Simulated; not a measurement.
# SeGd, PBE: a self-consistent calculation at fixed positions

Program: an electronic-structure code (development build), plane waves with its own PAW datasets. The system is an isolated atom, molecule or cluster in a periodic box.

## Input

Lengths are in Å, energies in eV and positions fractional. Keys for the starting density, mixing and convergence are left out.

```yaml
crystal:
  lattice:
    - [8.621916, 0.0, 0.0]
    - [0.0, 7.768787, 0.0]
    - [0.0, 0.0, 8.837275]
  atoms:
    - { symbol: Se, position: [0.064913, 0.12113, 0.888166] }
    - { symbol: Gd, position: [0.778429, 0.3175, 0.719378] }
kpoints:
  mp_grid: { grid: [1, 1, 1], shift: [0.0, 0.0, 0.0] }
magnetization:
  spin_polarized: false
scf:
  occupations: { method: fermi_dirac }
  lower_state_search: "off"
hamiltonian:
  pseudopotentials: { kind: paw }
  xc: pbe
basis:
  ecutwfc: 420
```

## Result

- Free energy: -14791.9425 eV per cell, -7395.9713 eV per atom (its zero depends on the PAW datasets)
- Energy extrapolated to zero smearing: -14791.3831 eV per cell
- Valence electrons: 34
- k-points at the start of the run: 1
- Spin: not polarised

Electrons near each atom are the smooth valence density's integral over a sphere (radii in Å: Se 1.40, Gd 1.40). The spheres may overlap, only waves up to 11 Å⁻¹ are summed, and the values aren't ionic charges.

| Atom | Electrons |
|---|---|
| Se 1 | 14.70 |
| Gd 2 | 15.75 |

Long-wave Fourier components of the smooth valence density, as its integral over the cell times exp(-iG·r), in electrons:

| h k l | d, Å | Re | Im |
|---|---|---|---|
| 0 0 1 | 8.837 | 8.85 | 26.0 |
| 1 0 0 | 8.622 | 17.3 | 9.63 |
| 0 1 0 | 7.769 | 4.65 | -25.1 |
| 1 0 1 | 6.171 | -0.89 | 4.28 |
| 1 0 -1 | 6.171 | 20.6 | -18.6 |
| 0 1 1 | 5.835 | 29.0 | -4.25 |
| 0 1 -1 | 5.835 | -10.7 | -5.94 |
| 1 1 0 | 5.771 | 17.9 | -21.7 |
| 1 -1 0 | 5.771 | -0.69 | 1.66 |
| 1 1 1 | 4.832 | 17.9 | 6.76 |
| 1 1 -1 | 4.832 | -14.1 | -22.9 |
| 1 -1 1 | 4.832 | 12.4 | -0.42 |
| 1 -1 -1 | 4.832 | 12.2 | 9.36 |
| 0 0 2 | 4.419 | -10.5 | 7.98 |

This state isn't known to be the ground state.
